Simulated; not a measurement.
# Os8Pu4, PBE: a self-consistent calculation at fixed positions

Program: an electronic-structure code (development build), plane waves with its own PAW datasets. The cell matches entry 2300520 of the Crystallography Open Database, at 1.027 times its volume per atom.

## Input

Lengths are in Å, energies in eV and positions fractional. Keys for the starting density, mixing and convergence are left out.

```yaml
crystal:
  lattice:
    - [0.0, 3.79883166, 3.79883166]
    - [7.59766332, 0.0, 7.59766332]
    - [3.79883166, 3.79883166, 0.0]
  atoms:
    - { symbol: Os, position: [0.625, 0.3125, 0.625], spin: 2.0 }
    - { symbol: Os, position: [0.625, 0.8125, 0.625], spin: 2.0 }
    - { symbol: Os, position: [0.125, 0.3125, 0.625], spin: 2.0 }
    - { symbol: Os, position: [0.125, 0.8125, 0.625], spin: 2.0 }
    - { symbol: Os, position: [0.625, 0.3125, 0.125], spin: 2.0 }
    - { symbol: Os, position: [0.625, 0.8125, 0.125], spin: 2.0 }
    - { symbol: Os, position: [0.625, 0.0625, 0.625], spin: 2.0 }
    - { symbol: Os, position: [0.625, 0.5625, 0.625], spin: 2.0 }
    - { symbol: Pu, position: [0.0, 0.0, 0.0], spin: 5.0 }
    - { symbol: Pu, position: [0.0, 0.5, 0.0], spin: 5.0 }
    - { symbol: Pu, position: [0.25, 0.125, 0.25], spin: 5.0 }
    - { symbol: Pu, position: [0.25, 0.625, 0.25], spin: 5.0 }
kpoints:
  mp_grid: { grid: [4, 2, 4], shift: [0.0, 0.5, 0.0] }
magnetization:
  spin_polarized: true
scf:
  occupations: { method: fermi_dirac, width: 0.0205 }
hamiltonian:
  pseudopotentials: { kind: paw }
  xc: pbe
basis:
  ecutwfc: 420
```

## Result

- Free energy: -151364.5954 eV per cell, -12613.7163 eV per atom (its zero depends on the PAW datasets)
- Energy extrapolated to zero smearing: -151364.5736 eV per cell
- Valence electrons: 192
- k-points at the start of the run: 5
- Spin: collinear
- Total spin moment of the cell: about 17.5 μB

Electrons near each atom are the smooth valence density's integral over a sphere (radii in Å: Os 1.40, Pu 1.40). The spheres may overlap, only waves up to 11 Å⁻¹ are summed, and the values aren't ionic charges. The spin moments are the program's own, from other spheres that don't overlap.

| Atom | Electrons | Spin moment, μB |
|---|---|---|
| Os 1 | 14.98 | -0.31 |
| Os 2 | 14.98 | -0.31 |
| Os 3 | 14.98 | -0.31 |
| Os 4 | 14.98 | -0.31 |
| Os 5 | 14.98 | -0.31 |
| Os 6 | 14.98 | -0.31 |
| Os 7 | 14.98 | -0.36 |
| Os 8 | 14.98 | -0.36 |
| Pu 9 | 13.37 | 4.69 |
| Pu 10 | 13.37 | 4.69 |
| Pu 11 | 13.37 | 4.69 |
| Pu 12 | 13.37 | 4.69 |

Long-wave Fourier components of the smooth valence density, as the integral over the cell of the density times exp(-iG·r), in electrons:

| h k l | d, Å | Re | Im |
|---|---|---|---|
| 0 0 1 | 4.386 | -12.5 | 12.5 |
| 0 2 0 | 4.386 | -12.5 | 12.5 |
| 1 0 0 | 4.386 | -12.5 | 12.5 |
| 1 2 1 | 4.386 | -12.5 | -12.5 |
| 1 4 1 | 2.686 | 25.0 | 0.00 |
| 2 2 1 | 2.686 | 25.0 | 0.00 |
| 0 2 -1 | 2.686 | 25.0 | 0.00 |
| 1 0 -1 | 2.686 | 25.0 | 0.00 |
| 1 2 2 | 2.686 | 25.0 | 0.00 |
| 1 -2 0 | 2.686 | 25.0 | 0.00 |
| 0 2 2 | 2.291 | 27.6 | 27.6 |
| 0 4 1 | 2.291 | 27.6 | 27.6 |
| 1 0 2 | 2.291 | 27.7 | 27.7 |
| 1 2 -1 | 2.291 | 27.7 | -27.7 |

This state isn't known to be the ground state. An open f shell has many self-consistent states, and a run often ends in a higher one.
